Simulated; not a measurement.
# Tl4Pb2Hf2Se8, r2SCAN: a self-consistent calculation at fixed positions

Program: an electronic-structure code (development build), plane waves with its own PAW datasets. The cell is a known structure type with other elements put in, then strained and with its atoms displaced. It was generated, and needn't be a real material.

## Input

Lengths are in Å, energies in eV and positions fractional. Keys for the starting density, mixing and convergence are left out.

```yaml
crystal:
  lattice:
    - [0.058473, 8.232975, -0.070466]
    - [7.564394, -4.061503, 0.001106]
    - [2.201536, 0.070005, -6.33886]
  atoms:
    - { symbol: Tl, position: [0.614874, 0.484685, 0.797376] }
    - { symbol: Tl, position: [0.091563, 0.464108, 0.803586] }
    - { symbol: Tl, position: [0.363962, 0.478056, 0.229095] }
    - { symbol: Tl, position: [0.911472, 0.504048, 0.265815] }
    - { symbol: Pb, position: [0.622949, 0.001645, 0.733256] }
    - { symbol: Pb, position: [0.362314, 0.983675, 0.273528] }
    - { symbol: Hf, position: [0.122858, 0.008246, 0.764912] }
    - { symbol: Hf, position: [0.891203, 0.981389, 0.254271] }
    - { symbol: Se, position: [0.17053, 0.200819, 0.998484] }
    - { symbol: Se, position: [0.987544, 0.825492, 0.521613] }
    - { symbol: Se, position: [0.802147, 0.813464, 0.993035] }
    - { symbol: Se, position: [0.969443, 0.204313, 0.467122] }
    - { symbol: Se, position: [0.473718, 0.204236, 0.559352] }
    - { symbol: Se, position: [0.255187, 0.813953, 0.941887] }
    - { symbol: Se, position: [0.565182, 0.806446, 0.458259] }
    - { symbol: Se, position: [0.766153, 0.202942, 0.049577] }
kpoints:
  mp_grid: { grid: [3, 3, 3], shift: [0.5, 0.0, 0.5] }
magnetization:
  spin_polarized: false
scf:
  occupations: { method: methfessel_paxton, width: 0.0584 }
  lower_state_search: "off"
hamiltonian:
  pseudopotentials: { kind: paw }
  xc: r2scan
basis:
  ecutwfc: 500
```

## Result

- Free energy: -144977.0172 eV per cell, -9061.0636 eV per atom (its zero depends on the PAW datasets)
- Energy extrapolated to zero smearing: -144977.0172 eV per cell
- Valence electrons: 260
- k-points at the start of the run: 14
- Spin: not polarised

Electrons near each atom are the smooth valence density's integral over a sphere (radii in Å: Tl 1.40, Pb 1.40, Hf 1.40, Se 1.40). The spheres may overlap, only waves up to 11 Å⁻¹ are summed, and the values aren't ionic charges.

| Atom | Electrons |
|---|---|
| Tl 1 | 11.21 |
| Tl 2 | 11.35 |
| Tl 3 | 11.20 |
| Tl 4 | 11.25 |
| Pb 5 | 12.09 |
| Pb 6 | 11.93 |
| Hf 7 | 24.19 |
| Hf 8 | 24.50 |
| Se 9 | 15.48 |
| Se 10 | 15.46 |
| Se 11 | 15.33 |
| Se 12 | 15.27 |
| Se 13 | 15.20 |
| Se 14 | 15.26 |
| Se 15 | 15.22 |
| Se 16 | 15.21 |

Long-wave Fourier components of the smooth valence density, as its integral over the cell times exp(-iG·r), in electrons:

| h k l | d, Å | Re | Im |
|---|---|---|---|
| 0 1 0 | 7.162 | 67.5 | -4.56 |
| 1 0 0 | 7.161 | 36.1 | 4.94 |
| 1 -1 0 | 7.113 | 29.2 | 4.69 |
| 0 0 1 | 6.328 | 6.03 | 1.03 |
| 0 1 1 | 5.792 | -6.33 | 0.32 |
| 1 0 1 | 5.235 | 33.5 | -14.9 |
| 1 -1 -1 | 5.126 | -29.0 | 3.35 |
| 1 -1 1 | 4.410 | 28.0 | 0.30 |
| 1 0 -1 | 4.366 | -9.92 | -2.04 |
| 1 1 0 | 4.144 | 14.1 | -1.53 |
| 1 -2 0 | 4.116 | 14.6 | -10.4 |
| 2 -1 0 | 4.116 | 3.07 | 6.83 |
| 0 1 -1 | 4.113 | -8.04 | -4.05 |
| 1 1 1 | 4.064 | 22.6 | -6.71 |

This state isn't known to be the ground state.
